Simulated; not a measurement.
# Si4Ir4Ca3, PBE: a self-consistent calculation at fixed positions

Program: an electronic-structure code (development build), plane waves with its own PAW datasets. The cell is disordered. It was generated, and needn't be a real material.

## Input

Lengths are in Å, energies in eV and positions fractional. Keys for the starting density, mixing and convergence are left out.

```yaml
crystal:
  lattice:
    - [5.268779, 0.610813, -0.366128]
    - [-0.093501, 6.476447, -0.455623]
    - [0.987981, 0.63451, 6.675196]
  atoms:
    - { symbol: Si, position: [0.503478, 0.008128, 0.455769] }
    - { symbol: Si, position: [0.849756, 0.580239, 0.264138] }
    - { symbol: Si, position: [0.888132, 0.81126, 0.534245] }
    - { symbol: Si, position: [0.238762, 0.931473, 0.754502] }
    - { symbol: Ir, position: [0.418459, 0.301839, 0.169514] }
    - { symbol: Ir, position: [0.574885, 0.269851, 0.775731] }
    - { symbol: Ir, position: [0.48173, 0.619631, 0.541646] }
    - { symbol: Ir, position: [0.661474, 0.870731, 0.922371] }
    - { symbol: Ca, position: [0.042799, 0.257382, 0.509743] }
    - { symbol: Ca, position: [0.096348, 0.540956, 0.881501] }
    - { symbol: Ca, position: [0.173396, 0.90188, 0.180829] }
kpoints:
  mp_grid: { grid: [4, 3, 3], shift: [0.5, 0.0, 0.0] }
magnetization:
  spin_polarized: false
scf:
  occupations: { method: fermi_dirac }
  lower_state_search: "off"
hamiltonian:
  pseudopotentials: { kind: paw }
  xc: pbe
basis:
  ecutwfc: 420
```

## Result

- Free energy: -55731.9642 eV per cell, -5066.5422 eV per atom (its zero depends on the PAW datasets)
- Energy extrapolated to zero smearing: -55731.8076 eV per cell
- Valence electrons: 114
- k-points at the start of the run: 18
- Spin: not polarised

Electrons near each atom are the smooth valence density's integral over a sphere (radii in Å: Si 1.40, Ir 1.40, Ca 1.40). The spheres may overlap, only waves up to 11 Å⁻¹ are summed, and the values aren't ionic charges.

| Atom | Electrons |
|---|---|
| Si 1 | 3.40 |
| Si 2 | 3.18 |
| Si 3 | 3.42 |
| Si 4 | 3.36 |
| Ir 5 | 15.62 |
| Ir 6 | 15.72 |
| Ir 7 | 15.81 |
| Ir 8 | 15.67 |
| Ca 9 | 8.64 |
| Ca 10 | 8.62 |
| Ca 11 | 8.62 |

Long-wave Fourier components of the smooth valence density, as its integral over the cell times exp(-iG·r), in electrons:

| h k l | d, Å | Re | Im |
|---|---|---|---|
| 0 0 1 | 6.751 | 3.75 | 11.1 |
| 0 1 0 | 6.457 | -4.74 | -4.01 |
| 1 0 0 | 5.268 | -27.6 | -2.51 |
| 0 1 1 | 4.697 | 7.84 | -2.77 |
| 0 1 -1 | 4.636 | 12.2 | 2.87 |
| 1 0 1 | 4.337 | -17.3 | -3.20 |
| 1 1 0 | 4.306 | -1.66 | 13.2 |
| 1 0 -1 | 3.991 | 13.4 | 10.2 |
| 1 -1 0 | 3.889 | 9.18 | -0.89 |
| 1 1 1 | 3.767 | -20.0 | 23.4 |
| 1 1 -1 | 3.507 | -11.5 | 22.4 |
| 1 -1 1 | 3.453 | -17.9 | -20.8 |
| 0 0 2 | 3.376 | 1.76 | -1.01 |
| 1 -1 -1 | 3.292 | 3.69 | 0.24 |

This state isn't known to be the ground state.
